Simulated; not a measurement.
# Ge4Fe3, PBE: a self-consistent calculation at fixed positions

Program: an electronic-structure code (development build), plane waves with its own PAW datasets. The cell is a crystal's, with a point defect. It was generated, and needn't be a real material.

## Input

Lengths are in Å, energies in eV and positions fractional. Keys for the starting density, mixing and convergence are left out.

```yaml
crystal:
  lattice:
    - [4.633205, 0.022031, 0.005172]
    - [0.022031, 4.66249, -0.028718]
    - [0.005172, -0.028718, 4.649421]
  atoms:
    - { symbol: Ge, position: [0.854785, 0.863064, 0.853691] }
    - { symbol: Ge, position: [0.654655, 0.15221, 0.344386] }
    - { symbol: Ge, position: [0.34614, 0.666872, 0.175952] }
    - { symbol: Ge, position: [0.178184, 0.344909, 0.671229] }
    - { symbol: Fe, position: [0.147725, 0.145911, 0.123388] }
    - { symbol: Fe, position: [0.389041, 0.861515, 0.632749] }
    - { symbol: Fe, position: [0.613645, 0.362726, 0.841701] }
kpoints:
  mp_grid: { grid: [4, 4, 4], shift: [0.0, 0.0, 0.5] }
magnetization:
  spin_polarized: false
scf:
  occupations: { method: gaussian, width: 0.0262 }
  lower_state_search: "off"
hamiltonian:
  pseudopotentials: { kind: paw }
  xc: pbe
basis:
  ecutwfc: 420
```

## Result

- Free energy: -30620.4783 eV per cell, -4374.3540 eV per atom (its zero depends on the PAW datasets)
- Energy extrapolated to zero smearing: -30620.4766 eV per cell
- Valence electrons: 104
- k-points at the start of the run: 32
- Spin: not polarised

Electrons near each atom are the smooth valence density's integral over a sphere (radii in Å: Ge 1.40, Fe 1.40). The spheres may overlap, only waves up to 11 Å⁻¹ are summed, and the values aren't ionic charges.

| Atom | Electrons |
|---|---|
| Ge 1 | 13.16 |
| Ge 2 | 13.20 |
| Ge 3 | 13.17 |
| Ge 4 | 13.39 |
| Fe 5 | 16.13 |
| Fe 6 | 16.13 |
| Fe 7 | 16.17 |

Long-wave Fourier components of the smooth valence density, as its integral over the cell times exp(-iG·r), in electrons:

| h k l | d, Å | Re | Im |
|---|---|---|---|
| 0 1 0 | 4.662 | 10.3 | -11.1 |
| 0 0 1 | 4.649 | 8.30 | 11.5 |
| 1 0 0 | 4.633 | -13.7 | -12.1 |
| 0 1 -1 | 3.312 | 0.47 | 5.17 |
| 1 1 0 | 3.302 | 10.2 | -1.88 |
| 1 0 1 | 3.285 | 2.24 | 2.42 |
| 1 0 -1 | 3.278 | 15.2 | 4.29 |
| 0 1 1 | 3.272 | -6.60 | -6.93 |
| 1 -1 0 | 3.271 | 0.86 | 8.42 |
| 1 1 -1 | 2.701 | 11.7 | 9.53 |
| 1 -1 1 | 2.688 | 29.0 | -0.24 |
| 1 1 1 | 2.683 | 6.70 | -8.73 |
| 1 -1 -1 | 2.662 | 13.7 | -13.7 |
| 0 2 0 | 2.331 | -16.7 | 10.6 |

This state isn't known to be the ground state.
